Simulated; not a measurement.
# BaTiO3, r2SCAN: a self-consistent calculation at fixed positions

Program: an electronic-structure code (development build), plane waves with its own PAW datasets. The cell matches entry 5910149 of the Crystallography Open Database, at 0.979 times its volume per atom.

## Input

Lengths are in Å, energies in eV and positions fractional. Keys for the starting density, mixing and convergence are left out.

```yaml
crystal:
  lattice:
    - [3.94211319, 0.0, 0.0]
    - [0.0, 3.94211319, 0.0]
    - [0.0, 0.0, 3.94211319]
  atoms:
    - { symbol: Ba, position: [0.0, 0.0, 0.0] }
    - { symbol: Ti, position: [0.5, 0.5, 0.5] }
    - { symbol: O, position: [0.5, 0.5, 0.0] }
    - { symbol: O, position: [0.0, 0.5, 0.5] }
    - { symbol: O, position: [0.5, 0.0, 0.5] }
kpoints:
  mp_grid: { grid: [5, 5, 5], shift: [0.0, 0.0, 0.0] }
magnetization:
  spin_polarized: false
scf:
  occupations: { method: gaussian, width: 0.0105 }
  lower_state_search: "off"
hamiltonian:
  pseudopotentials: { kind: paw }
  xc: r2scan
basis:
  ecutwfc: 500
```

## Result

- Free energy: -10183.7336 eV per cell, -2036.7467 eV per atom (its zero depends on the PAW datasets)
- Energy extrapolated to zero smearing: -10183.7336 eV per cell
- Valence electrons: 40
- k-points at the start of the run: 10
- Spin: not polarised

Electrons near each atom are the smooth valence density's integral over a sphere (radii in Å: Ba 1.40, Ti 1.40, O 0.95). The spheres may overlap, only waves up to 11 Å⁻¹ are summed, and the values aren't ionic charges.

| Atom | Electrons |
|---|---|
| Ba 1 | 7.48 |
| Ti 2 | 11.88 |
| O 3 | 5.78 |
| O 4 | 5.78 |
| O 5 | 5.78 |

Long-wave Fourier components of the smooth valence density, as its integral over the cell times exp(-iG·r), in electrons:

| h k l | d, Å | Re | Im |
|---|---|---|---|
| 0 0 1 | 3.942 | -8.51 | 0.00 |
| 0 1 0 | 3.942 | -8.51 | 0.00 |
| 1 0 0 | 3.942 | -8.51 | 0.00 |
| 0 1 1 | 2.788 | 5.35 | 0.00 |
| 0 1 -1 | 2.788 | 5.35 | 0.00 |
| 1 0 1 | 2.788 | 5.35 | 0.00 |
| 1 0 -1 | 2.788 | 5.35 | 0.00 |
| 1 1 0 | 2.788 | 5.35 | 0.00 |
| 1 -1 0 | 2.788 | 5.35 | 0.00 |
| 1 1 1 | 2.276 | 6.95 | 0.00 |
| 1 1 -1 | 2.276 | 6.95 | 0.00 |
| 1 -1 1 | 2.276 | 6.95 | 0.00 |
| 1 -1 -1 | 2.276 | 6.95 | 0.00 |
| 0 0 2 | 1.971 | 14.5 | 0.00 |

This state isn't known to be the ground state.
